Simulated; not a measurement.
# Gd2As2Ga6, PBE: a self-consistent calculation at fixed positions

Program: an electronic-structure code (development build), plane waves with its own PAW datasets. The cell is a known structure type with other elements put in, at an estimated volume. It was generated, and needn't be a real material.

## Input

Lengths are in Å, energies in eV and positions fractional. Keys for the starting density, mixing and convergence are left out.

```yaml
crystal:
  lattice:
    - [0.0, 4.27430559, 0.0]
    - [4.27430559, 0.0, 0.0]
    - [4.2743066, 4.2743066, -10.92983354]
  atoms:
    - { symbol: Gd, position: [0.11609, 0.11609, 0.38391], spin: 7.0 }
    - { symbol: Gd, position: [0.11609, 0.11609, 0.88391], spin: -7.0 }
    - { symbol: As, position: [0.5141, 0.5141, 0.4859], spin: 0.0 }
    - { symbol: As, position: [0.5141, 0.5141, 0.9859], spin: 0.0 }
    - { symbol: Ga, position: [0.86627, 0.36627, 0.13373], spin: 0.0 }
    - { symbol: Ga, position: [0.86627, 0.36627, 0.63373], spin: 0.0 }
    - { symbol: Ga, position: [0.36627, 0.86627, 0.13373], spin: 0.0 }
    - { symbol: Ga, position: [0.36627, 0.86627, 0.63373], spin: 0.0 }
    - { symbol: Ga, position: [0.7359, 0.7359, 0.2641], spin: 0.0 }
    - { symbol: Ga, position: [0.7359, 0.7359, 0.7641], spin: 0.0 }
kpoints:
  mp_grid: { grid: [5, 5, 2], shift: [0.5, 0.5, 0.0] }
magnetization:
  spin_polarized: true
scf:
  occupations: { method: fermi_dirac, width: 0.0217 }
hamiltonian:
  pseudopotentials: { kind: paw }
  xc: pbe
basis:
  ecutwfc: 420
```

## Result

- Free energy: -51077.8630 eV per cell, -5107.7863 eV per atom (its zero depends on the PAW datasets)
- Energy extrapolated to zero smearing: -51077.8585 eV per cell
- Valence electrons: 144
- k-points at the start of the run: 18
- Spin: collinear
- Total spin moment of the cell: about 0.0 μB

Electrons near each atom are the smooth valence density's integral over a sphere (radii in Å: Gd 1.40, As 1.40, Ga 1.40). The spheres may overlap, only waves up to 11 Å⁻¹ are summed, and the values aren't ionic charges. The spin moments are the program's own, from other spheres that don't overlap.

| Atom | Electrons | Spin moment, μB |
|---|---|---|
| Gd 1 | 15.70 | 6.89 |
| Gd 2 | 15.70 | -6.89 |
| As 3 | 14.18 | -0.02 |
| As 4 | 14.18 | 0.02 |
| Ga 5 | 12.09 | 0.01 |
| Ga 6 | 12.09 | -0.01 |
| Ga 7 | 12.09 | 0.01 |
| Ga 8 | 12.09 | -0.01 |
| Ga 9 | 12.31 | -0.01 |
| Ga 10 | 12.31 | 0.01 |

Long-wave Fourier components of the smooth valence density, as its integral over the cell times exp(-iG·r), in electrons:

| h k l | d, Å | Re | Im |
|---|---|---|---|
| 0 0 2 | 5.465 | 1.50 | -7.46 |
| 0 1 2 | 3.981 | -6.24 | -5.84 |
| 1 0 0 | 3.981 | -6.25 | 5.85 |
| 0 1 0 | 3.981 | -6.25 | 5.85 |
| 1 0 2 | 3.981 | -6.24 | -5.84 |
| 1 1 2 | 3.022 | 22.8 | 0.00 |
| 1 -1 0 | 3.022 | 22.8 | 0.00 |
| 0 1 4 | 2.773 | -25.1 | 27.5 |
| 0 1 -2 | 2.773 | -25.1 | -27.5 |
| 1 0 4 | 2.773 | -25.1 | 27.5 |
| 1 0 -2 | 2.773 | -25.1 | -27.5 |
| 0 0 4 | 2.732 | -18.3 | 12.4 |
| 1 1 0 | 2.645 | 7.25 | -58.0 |
| 1 -1 -2 | 2.645 | 7.25 | -58.1 |

This state isn't known to be the ground state.
